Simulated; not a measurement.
# Sb4Se4Br4, PBE: a self-consistent calculation at fixed positions

Program: an electronic-structure code (development build), plane waves with its own PAW datasets. The cell is a known structure type with other elements put in, then strained and with its atoms displaced. It was generated, and needn't be a real material.

## Input

Lengths are in Å, energies in eV and positions fractional. Keys for the starting density, mixing and convergence are left out.

```yaml
crystal:
  lattice:
    - [8.382849, 0.01534, 0.115621]
    - [0.007279, 4.064395, 0.179315]
    - [0.138405, 0.452392, 9.90981]
  atoms:
    - { symbol: Sb, position: [0.100516, 0.224826, 0.098934] }
    - { symbol: Sb, position: [0.363646, 0.779158, 0.627795] }
    - { symbol: Sb, position: [0.626883, 0.309666, 0.386266] }
    - { symbol: Sb, position: [0.860359, 0.809285, 0.853986] }
    - { symbol: Se, position: [0.828743, 0.242392, 0.052537] }
    - { symbol: Se, position: [0.669533, 0.764639, 0.536893] }
    - { symbol: Se, position: [0.335255, 0.307739, 0.450373] }
    - { symbol: Se, position: [0.174277, 0.764098, 0.955872] }
    - { symbol: Br, position: [0.497976, 0.24412, 0.848142] }
    - { symbol: Br, position: [0.961438, 0.751308, 0.324573] }
    - { symbol: Br, position: [0.996802, 0.210789, 0.671042] }
    - { symbol: Br, position: [0.461081, 0.739138, 0.171191] }
kpoints:
  mp_grid: { grid: [2, 5, 2], shift: [0.5, 0.0, 0.0] }
magnetization:
  spin_polarized: false
scf:
  occupations: { method: fermi_dirac }
  lower_state_search: "off"
hamiltonian:
  pseudopotentials: { kind: paw }
  xc: pbe
basis:
  ecutwfc: 420
```

## Result

- Free energy: -58949.6531 eV per cell, -4912.4711 eV per atom (its zero depends on the PAW datasets)
- Energy extrapolated to zero smearing: -58949.6493 eV per cell
- Valence electrons: 152
- k-points at the start of the run: 10
- Spin: not polarised

Electrons near each atom are the smooth valence density's integral over a sphere (radii in Å: Sb 1.40, Se 1.40, Br 1.40). The spheres may overlap, only waves up to 11 Å⁻¹ are summed, and the values aren't ionic charges.

| Atom | Electrons |
|---|---|
| Sb 1 | 13.21 |
| Sb 2 | 12.90 |
| Sb 3 | 13.08 |
| Sb 4 | 12.86 |
| Se 5 | 15.13 |
| Se 6 | 15.12 |
| Se 7 | 15.06 |
| Se 8 | 15.09 |
| Br 9 | 5.98 |
| Br 10 | 6.02 |
| Br 11 | 6.09 |
| Br 12 | 6.00 |

Long-wave Fourier components of the smooth valence density, as its integral over the cell times exp(-iG·r), in electrons:

| h k l | d, Å | Re | Im |
|---|---|---|---|
| 0 0 1 | 9.877 | 0.22 | 1.30 |
| 1 0 0 | 8.380 | 0.29 | 2.00 |
| 1 0 1 | 6.479 | 43.2 | -1.79 |
| 1 0 -1 | 6.305 | 39.8 | -3.32 |
| 0 0 2 | 4.939 | 37.1 | 1.19 |
| 1 0 2 | 4.307 | -9.63 | -7.14 |
| 1 0 -2 | 4.205 | 5.47 | 1.87 |
| 2 0 0 | 4.190 | -11.0 | 5.35 |
| 0 1 0 | 4.052 | 2.96 | 0.84 |
| 2 0 1 | 3.896 | -11.4 | -4.41 |
| 0 1 1 | 3.873 | -17.9 | 5.36 |
| 2 0 -1 | 3.820 | 14.9 | 2.01 |
| 1 1 0 | 3.650 | 10.8 | 0.00 |
| 1 -1 0 | 3.646 | 6.35 | 4.27 |

This state isn't known to be the ground state.
